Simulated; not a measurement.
# Ti2O6Ba2, r2SCAN: a self-consistent calculation at fixed positions

Program: an electronic-structure code (development build), plane waves with its own PAW datasets. The cell matches entry 1525437 of the Crystallography Open Database, at 1.042 times its volume per atom.

## Input

Lengths are in Å, energies in eV and positions fractional. Keys for the starting density, mixing and convergence are left out.

```yaml
crystal:
  lattice:
    - [4.04686114, 0.0, 0.0]
    - [0.0, 8.09372228, 0.0]
    - [0.0, 0.0, 4.08082578]
  atoms:
    - { symbol: Ti, position: [0.5, 0.25, 0.51] }
    - { symbol: Ti, position: [0.5, 0.75, 0.51] }
    - { symbol: O, position: [0.5, 0.0, 0.479] }
    - { symbol: O, position: [0.5, 0.5, 0.479] }
    - { symbol: O, position: [0.0, 0.25, 0.479] }
    - { symbol: O, position: [0.0, 0.75, 0.479] }
    - { symbol: O, position: [0.5, 0.25, 0.978] }
    - { symbol: O, position: [0.5, 0.75, 0.978] }
    - { symbol: Ba, position: [0.0, 0.0, 0.0] }
    - { symbol: Ba, position: [0.0, 0.5, 0.0] }
kpoints:
  mp_grid: { grid: [5, 3, 5], shift: [0.5, 0.0, 0.5] }
magnetization:
  spin_polarized: false
scf:
  occupations: { method: fermi_dirac }
hamiltonian:
  pseudopotentials: { kind: paw }
  xc: r2scan
basis:
  ecutwfc: 500
```

## Result

- Free energy: -20367.4931 eV per cell, -2036.7493 eV per atom (its zero depends on the PAW datasets)
- Energy extrapolated to zero smearing: -20367.4931 eV per cell
- Valence electrons: 80
- k-points at the start of the run: 18
- Spin: not polarised

Electrons near each atom are the smooth valence density's integral over a sphere (radii in Å: Ti 1.40, O 0.95, Ba 1.40). The spheres may overlap, only waves up to 11 Å⁻¹ are summed, and the values aren't ionic charges.

| Atom | Electrons |
|---|---|
| Ti 1 | 11.48 |
| Ti 2 | 11.48 |
| O 3 | 5.72 |
| O 4 | 5.72 |
| O 5 | 5.72 |
| O 6 | 5.72 |
| O 7 | 5.72 |
| O 8 | 5.72 |
| Ba 9 | 7.41 |
| Ba 10 | 7.41 |

Long-wave Fourier components of the smooth valence density, as its integral over the cell times exp(-iG·r), in electrons:

| h k l | d, Å | Re | Im |
|---|---|---|---|
| 0 0 1 | 4.081 | -17.0 | -0.19 |
| 0 2 0 | 4.047 | -17.0 | 0.00 |
| 1 0 0 | 4.047 | -17.0 | 0.00 |
| 0 2 1 | 2.873 | 11.3 | -2.14 |
| 0 2 -1 | 2.873 | 11.3 | 2.14 |
| 1 0 1 | 2.873 | 11.3 | -2.14 |
| 1 0 -1 | 2.873 | 11.3 | 2.14 |
| 1 2 0 | 2.862 | 11.1 | 0.00 |
| 1 -2 0 | 2.862 | 11.1 | 0.00 |
| 1 2 1 | 2.343 | 14.3 | 3.74 |
| 1 2 -1 | 2.343 | 14.3 | -3.74 |
| 1 -2 1 | 2.343 | 14.3 | 3.74 |
| 1 -2 -1 | 2.343 | 14.3 | -3.74 |
| 0 0 2 | 2.040 | 29.8 | 3.81 |

This state isn't known to be the ground state.
